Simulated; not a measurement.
# RbF3V, a composed functional: a self-consistent calculation at fixed positions

Program: an electronic-structure code (development build), plane waves with its own PAW datasets. The cell is strained, with displaced atoms. It was generated, and needn't be a real material.

## Input

Lengths are in Å, energies in eV and positions fractional. Keys for the starting density, mixing and convergence are left out.

```yaml
crystal:
  lattice:
    - [4.212657, -0.022444, 0.012659]
    - [-0.022444, 4.082986, -0.056954]
    - [0.012659, -0.056954, 4.146227]
  atoms:
    - { symbol: Rb, position: [0.946926, 0.990729, 0.005575] }
    - { symbol: F, position: [0.527586, 0.467929, 0.954848] }
    - { symbol: F, position: [0.956153, 0.482848, 0.542161] }
    - { symbol: F, position: [0.513589, 0.991479, 0.484931] }
    - { symbol: V, position: [0.501669, 0.459976, 0.509366], spin: 2.0 }
kpoints:
  mp_grid: { grid: [4, 5, 4], shift: [0, 0, 0] }
magnetization:
  spin_polarized: true
scf:
  occupations: { method: fermi_dirac }
hamiltonian:
  pseudopotentials: { kind: paw }
  xc: { exchange: pbesol, correlation: pbesol, exx: { coeff: 0.257 } }
basis:
  ecutwfc: 420
```

## Result

- Free energy: -8540.4351 eV per cell, -1708.0870 eV per atom (its zero depends on the PAW datasets)
- Energy extrapolated to zero smearing: -8540.4351 eV per cell
- Valence electrons: 43
- k-points at the start of the run: 42
- Spin: collinear
- Total spin moment of the cell: about 3.0 μB

Electrons near each atom are the smooth valence density's integral over a sphere (radii in Å: Rb 1.40, F 0.96, V 1.40). The spheres may overlap, only waves up to 11 Å⁻¹ are summed, and the values aren't ionic charges. The spin moments are the program's own, from other spheres that don't overlap.

| Atom | Electrons | Spin moment, μB |
|---|---|---|
| Rb 1 | 7.50 | 0.00 |
| F 2 | 6.81 | 0.03 |
| F 3 | 6.78 | 0.02 |
| F 4 | 6.79 | 0.03 |
| V 5 | 12.73 | 2.04 |

Long-wave Fourier components of the smooth valence density, as its integral over the cell times exp(-iG·r), in electrons:

| h k l | d, Å | Re | Im |
|---|---|---|---|
| 1 0 0 | 4.212 | -10.9 | 5.38 |
| 0 0 1 | 4.145 | -10.5 | 3.20 |
| 0 1 0 | 4.082 | -9.98 | -3.72 |
| 1 0 1 | 2.963 | 6.77 | 0.00 |
| 0 1 -1 | 2.949 | 6.12 | 5.62 |
| 1 -1 0 | 2.947 | 6.20 | -3.23 |
| 1 0 -1 | 2.946 | 7.85 | 0.48 |
| 1 1 0 | 2.916 | 6.66 | 1.79 |
| 0 1 1 | 2.869 | 7.14 | -2.53 |
| 1 -1 1 | 2.430 | 10.5 | 1.88 |
| 1 1 -1 | 2.403 | 9.06 | 0.16 |
| 1 -1 -1 | 2.375 | 8.48 | 0.28 |
| 1 1 1 | 2.367 | 9.64 | 2.02 |
| 2 0 0 | 2.106 | 19.7 | 1.27 |

This state isn't known to be the ground state.
